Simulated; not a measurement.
# F6NiTl2, PBEsol +U: a self-consistent calculation at fixed positions

Program: an electronic-structure code (development build), plane waves with its own PAW datasets. The cell is a known structure type with other elements put in, at an estimated volume. It was generated, and needn't be a real material.

## Input

Lengths are in Å, energies in eV and positions fractional. Keys for the starting density, mixing and convergence are left out.

```yaml
crystal:
  lattice:
    - [0.0, 4.013577, 4.013577]
    - [4.013577, 0.0, 4.013577]
    - [4.013577, 4.013577, 0.0]
  atoms:
    - { symbol: F, position: [0.798, 0.202, 0.202] }
    - { symbol: F, position: [0.202, 0.798, 0.202] }
    - { symbol: F, position: [0.202, 0.798, 0.798] }
    - { symbol: F, position: [0.798, 0.202, 0.798] }
    - { symbol: F, position: [0.202, 0.202, 0.798] }
    - { symbol: F, position: [0.798, 0.798, 0.202] }
    - { symbol: Ni, position: [0.0, 0.0, 0.0] }
    - { symbol: Tl, position: [0.25, 0.25, 0.25] }
    - { symbol: Tl, position: [0.75, 0.75, 0.75] }
kpoints:
  mp_grid: { grid: [4, 4, 4], shift: [0.0, 0.0, 0.0] }
magnetization:
  spin_polarized: true
scf:
  occupations: { method: cold, width: 0.0829 }
hamiltonian:
  pseudopotentials: { kind: paw }
  xc: pbesol
  hubbard:
    projectors: all-electron-ortho-atomic
    sites: [{ species: Ni, l: d, u_eff: 3.23 }]
    double_counting: amf
basis:
  ecutwfc: 420
```

## Result

- Free energy: -33195.9110 eV per cell, -3688.4346 eV per atom (its zero depends on the PAW datasets)
- Energy extrapolated to zero smearing: -33195.9110 eV per cell
- Valence electrons: 86
- k-points at the start of the run: 8
- Spin: collinear, with every site's spin moment under 0.01 μB

Electrons near each atom are the smooth valence density's integral over a sphere (radii in Å: F 0.96, Ni 1.38, Tl 1.40). The spheres may overlap, only waves up to 11 Å⁻¹ are summed, and the values aren't ionic charges.

| Atom | Electrons |
|---|---|
| F 1 | 6.82 |
| F 2 | 6.82 |
| F 3 | 6.82 |
| F 4 | 6.82 |
| F 5 | 6.82 |
| F 6 | 6.82 |
| Ni 7 | 23.57 |
| Tl 8 | 11.11 |
| Tl 9 | 11.11 |

Eigenvalues of the Hubbard occupation matrices (spin up; spin down):

- Ni 7 3d: 0.46 0.46 0.99 0.99 0.99; 0.46 0.46 0.99 0.99 0.99

Long-wave Fourier components of the smooth valence density, as its integral over the cell times exp(-iG·r), in electrons:

| h k l | d, Å | Re | Im |
|---|---|---|---|
| 0 0 1 | 4.635 | 26.7 | 0.00 |
| 0 1 0 | 4.635 | 26.7 | 0.00 |
| 1 0 0 | 4.635 | 26.7 | 0.00 |
| 1 1 1 | 4.635 | 26.7 | 0.00 |
| 0 1 1 | 4.014 | 11.5 | 0.00 |
| 1 0 1 | 4.014 | 11.5 | 0.00 |
| 1 1 0 | 4.014 | 11.5 | 0.00 |
| 0 1 -1 | 2.838 | 19.1 | 0.00 |
| 1 0 -1 | 2.838 | 19.1 | 0.00 |
| 1 1 2 | 2.838 | 19.1 | 0.00 |
| 1 2 1 | 2.838 | 19.1 | 0.00 |
| 1 -1 0 | 2.838 | 19.1 | 0.00 |
| 2 1 1 | 2.838 | 19.1 | 0.00 |
| 0 1 2 | 2.420 | 9.93 | 0.00 |

This state isn't known to be the ground state.
